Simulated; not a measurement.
# Au2W8Na4, PBE: a self-consistent calculation at fixed positions

Program: an electronic-structure code (development build), plane waves with its own PAW datasets. The cell is disordered. It was generated, and needn't be a real material.

## Input

Lengths are in Å, energies in eV and positions fractional. Keys for the starting density, mixing and convergence are left out.

```yaml
crystal:
  lattice:
    - [5.001451, 0.283659, 0.829882]
    - [0.815924, 6.298441, 0.790388]
    - [0.328602, -0.452573, 7.471981]
  atoms:
    - { symbol: Au, position: [0.566149, 0.341961, 0.256336] }
    - { symbol: Au, position: [0.071, 0.33243, 0.051327] }
    - { symbol: W, position: [0.856968, 0.583547, 0.289263] }
    - { symbol: W, position: [0.77966, 0.037317, 0.91089] }
    - { symbol: W, position: [0.135684, 0.265949, 0.428215] }
    - { symbol: W, position: [0.3726, 0.552618, 0.662183] }
    - { symbol: Na, position: [0.132256, 0.700925, 0.977267] }
    - { symbol: Na, position: [0.926968, 0.390112, 0.760713] }
    - { symbol: Na, position: [0.642445, 0.963301, 0.339212] }
    - { symbol: Na, position: [0.261647, 0.982966, 0.156765] }
    - { symbol: W, position: [0.757615, 0.773923, 0.646071] }
    - { symbol: W, position: [0.252122, 0.967343, 0.661928] }
    - { symbol: W, position: [0.63387, 0.667809, 0.999786] }
    - { symbol: W, position: [0.664852, 0.183111, 0.59901] }
kpoints:
  mp_grid: { grid: [4, 3, 3], shift: [0.5, 0.5, 0.0] }
magnetization:
  spin_polarized: false
scf:
  occupations: { method: fermi_dirac }
  lower_state_search: "off"
hamiltonian:
  pseudopotentials: { kind: paw }
  xc: pbe
basis:
  ecutwfc: 420
```

## Result

- Free energy: -115298.2597 eV per cell, -8235.5900 eV per atom (its zero depends on the PAW datasets)
- Energy extrapolated to zero smearing: -115298.0726 eV per cell
- Valence electrons: 186
- k-points at the start of the run: 18
- Spin: not polarised

Electrons near each atom are the smooth valence density's integral over a sphere (radii in Å: Au 1.40, W 1.40, Na 1.40). The spheres may overlap, only waves up to 11 Å⁻¹ are summed, and the values aren't ionic charges.

| Atom | Electrons |
|---|---|
| Au 1 | 18.34 |
| Au 2 | 18.21 |
| W 3 | 12.84 |
| W 4 | 12.55 |
| W 5 | 12.82 |
| W 6 | 12.51 |
| Na 7 | 9.28 |
| Na 8 | 9.35 |
| Na 9 | 9.14 |
| Na 10 | 8.85 |
| W 11 | 12.73 |
| W 12 | 12.67 |
| W 13 | 12.65 |
| W 14 | 12.88 |

Long-wave Fourier components of the smooth valence density, as its integral over the cell times exp(-iG·r), in electrons:

| h k l | d, Å | Re | Im |
|---|---|---|---|
| 0 0 1 | 7.334 | 2.85 | 0.10 |
| 0 1 0 | 6.267 | -8.92 | -14.4 |
| 1 0 0 | 4.881 | 2.57 | 16.1 |
| 0 1 1 | 4.836 | -24.4 | 19.3 |
| 0 1 -1 | 4.696 | 9.25 | -2.44 |
| 1 0 1 | 4.482 | 17.0 | 2.50 |
| 1 1 0 | 4.266 | -14.7 | -8.66 |
| 1 1 1 | 4.034 | -3.38 | 3.49 |
| 1 0 -1 | 3.743 | 14.6 | -7.74 |
| 0 0 2 | 3.667 | -5.80 | -18.0 |
| 1 -1 0 | 3.537 | -1.85 | 5.86 |
| 1 1 -1 | 3.417 | 2.81 | -19.5 |
| 1 -1 1 | 3.352 | -22.3 | 4.41 |
| 1 0 2 | 3.249 | -0.84 | -3.03 |

This state isn't known to be the ground state.
